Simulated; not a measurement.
# KTaF3, PBE: a self-consistent calculation at fixed positions

Program: an electronic-structure code (development build), plane waves with its own PAW datasets. The cell is a known structure type with other elements put in, then strained and with its atoms displaced. It was generated, and needn't be a real material.

## Input

Lengths are in Å, energies in eV and positions fractional. Keys for the starting density, mixing and convergence are left out.

```yaml
crystal:
  lattice:
    - [4.085161, -0.106927, 0.132951]
    - [-0.106927, 4.044244, 0.037521]
    - [0.132951, 0.037521, 4.201613]
  atoms:
    - { symbol: K, position: [0.481695, 0.484405, 0.529432] }
    - { symbol: Ta, position: [0.009217, 0.0106, 0.977853] }
    - { symbol: F, position: [0.497419, 0.01924, 0.035226] }
    - { symbol: F, position: [0.00382, 0.512888, 0.973936] }
    - { symbol: F, position: [0.019502, 0.010818, 0.506298] }
kpoints:
  mp_grid: { grid: [5, 5, 4], shift: [0.0, 0.5, 0.0] }
magnetization:
  spin_polarized: false
scf:
  occupations: { method: fermi_dirac }
  lower_state_search: "off"
hamiltonian:
  pseudopotentials: { kind: paw }
  xc: pbe
basis:
  ecutwfc: 420
```

## Result

- Free energy: -13894.9795 eV per cell, -2778.9959 eV per atom (its zero depends on the PAW datasets)
- Energy extrapolated to zero smearing: -13894.9088 eV per cell
- Valence electrons: 43
- k-points at the start of the run: 51
- Spin: not polarised

Electrons near each atom are the smooth valence density's integral over a sphere (radii in Å: K 1.40, Ta 1.40, F 0.96). The spheres may overlap, only waves up to 11 Å⁻¹ are summed, and the values aren't ionic charges.

| Atom | Electrons |
|---|---|
| K 1 | 7.92 |
| Ta 2 | 11.82 |
| F 3 | 6.78 |
| F 4 | 6.80 |
| F 5 | 6.78 |

Long-wave Fourier components of the smooth valence density, as its integral over the cell times exp(-iG·r), in electrons:

| h k l | d, Å | Re | Im |
|---|---|---|---|
| 0 0 1 | 4.194 | 8.47 | 2.32 |
| 1 0 0 | 4.074 | 8.54 | -2.23 |
| 0 1 0 | 4.039 | 8.54 | -1.86 |
| 1 0 1 | 3.022 | 6.52 | 2.96 |
| 1 -1 0 | 2.949 | 6.23 | -1.21 |
| 0 1 1 | 2.940 | 5.81 | -1.63 |
| 0 1 -1 | 2.880 | 5.65 | 2.03 |
| 1 0 -1 | 2.832 | 5.36 | -1.60 |
| 1 1 0 | 2.795 | 5.34 | 0.34 |
| 1 -1 1 | 2.449 | -13.1 | 1.25 |
| 1 1 1 | 2.392 | -12.7 | 2.28 |
| 1 -1 -1 | 2.377 | -12.7 | -2.51 |
| 1 1 -1 | 2.265 | -12.3 | -1.24 |
| 0 0 2 | 2.097 | 18.6 | -0.86 |

This state isn't known to be the ground state.
